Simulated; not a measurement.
# Cu4Si2Zr3, PBE: a self-consistent calculation at fixed positions

Program: an electronic-structure code (development build), plane waves with its own PAW datasets. The cell is strained, with displaced atoms. It was generated, and needn't be a real material.

## Input

Lengths are in Å, energies in eV and positions fractional. Keys for the starting density, mixing and convergence are left out.

```yaml
crystal:
  lattice:
    - [3.235319, 5.537619, 0.045068]
    - [-3.171593, 5.500827, -0.064991]
    - [0.068744, -0.007185, 4.053443]
  atoms:
    - { symbol: Cu, position: [0.009901, 0.991102, 0.506653] }
    - { symbol: Cu, position: [0.246477, 0.748138, 0.99599] }
    - { symbol: Cu, position: [0.756546, 0.997184, 0.001073] }
    - { symbol: Cu, position: [0.997864, 0.252833, 3.0e-06] }
    - { symbol: Si, position: [0.336103, 0.334031, 0.022035] }
    - { symbol: Si, position: [0.670033, 0.66128, 0.99866] }
    - { symbol: Zr, position: [0.579704, 0.422203, 0.494466] }
    - { symbol: Zr, position: [0.412317, 0.010463, 0.496241] }
    - { symbol: Zr, position: [0.001008, 0.579436, 0.505286] }
kpoints:
  mp_grid: { grid: [3, 3, 5], shift: [0.0, 0.0, 0.0] }
magnetization:
  spin_polarized: false
scf:
  occupations: { method: fermi_dirac }
  lower_state_search: "off"
hamiltonian:
  pseudopotentials: { kind: paw }
  xc: pbe
basis:
  ecutwfc: 420
```

## Result

- Free energy: -40328.5628 eV per cell, -4480.9514 eV per atom (its zero depends on the PAW datasets)
- Energy extrapolated to zero smearing: -40328.5040 eV per cell
- Valence electrons: 120
- k-points at the start of the run: 23
- Spin: not polarised

Electrons near each atom are the smooth valence density's integral over a sphere (radii in Å: Cu 1.40, Si 1.40, Zr 1.40). The spheres may overlap, only waves up to 11 Å⁻¹ are summed, and the values aren't ionic charges.

| Atom | Electrons |
|---|---|
| Cu 1 | 18.80 |
| Cu 2 | 18.76 |
| Cu 3 | 18.72 |
| Cu 4 | 18.74 |
| Si 5 | 3.71 |
| Si 6 | 3.68 |
| Zr 7 | 10.06 |
| Zr 8 | 10.05 |
| Zr 9 | 10.06 |

Long-wave Fourier components of the smooth valence density, as its integral over the cell times exp(-iG·r), in electrons:

| h k l | d, Å | Re | Im |
|---|---|---|---|
| 1 0 0 | 5.567 | 26.2 | -1.28 |
| 1 1 0 | 5.519 | 25.3 | 0.55 |
| 0 1 0 | 5.511 | 24.2 | 0.70 |
| 0 0 1 | 4.052 | 12.9 | 0.50 |
| 1 0 1 | 3.320 | 4.75 | 2.83 |
| 0 1 -1 | 3.314 | 3.98 | -0.69 |
| 1 1 -1 | 3.272 | 3.78 | -0.26 |
| 1 1 1 | 3.260 | 3.99 | 1.38 |
| 1 0 -1 | 3.233 | 3.97 | 0.22 |
| 0 1 1 | 3.217 | 2.27 | 0.25 |
| 2 1 0 | 3.206 | -4.19 | -18.5 |
| 1 -1 0 | 3.202 | -4.30 | 16.0 |
| 1 2 0 | 3.174 | -5.96 | 20.3 |
| 2 0 0 | 2.784 | 9.67 | -0.59 |

This state isn't known to be the ground state.
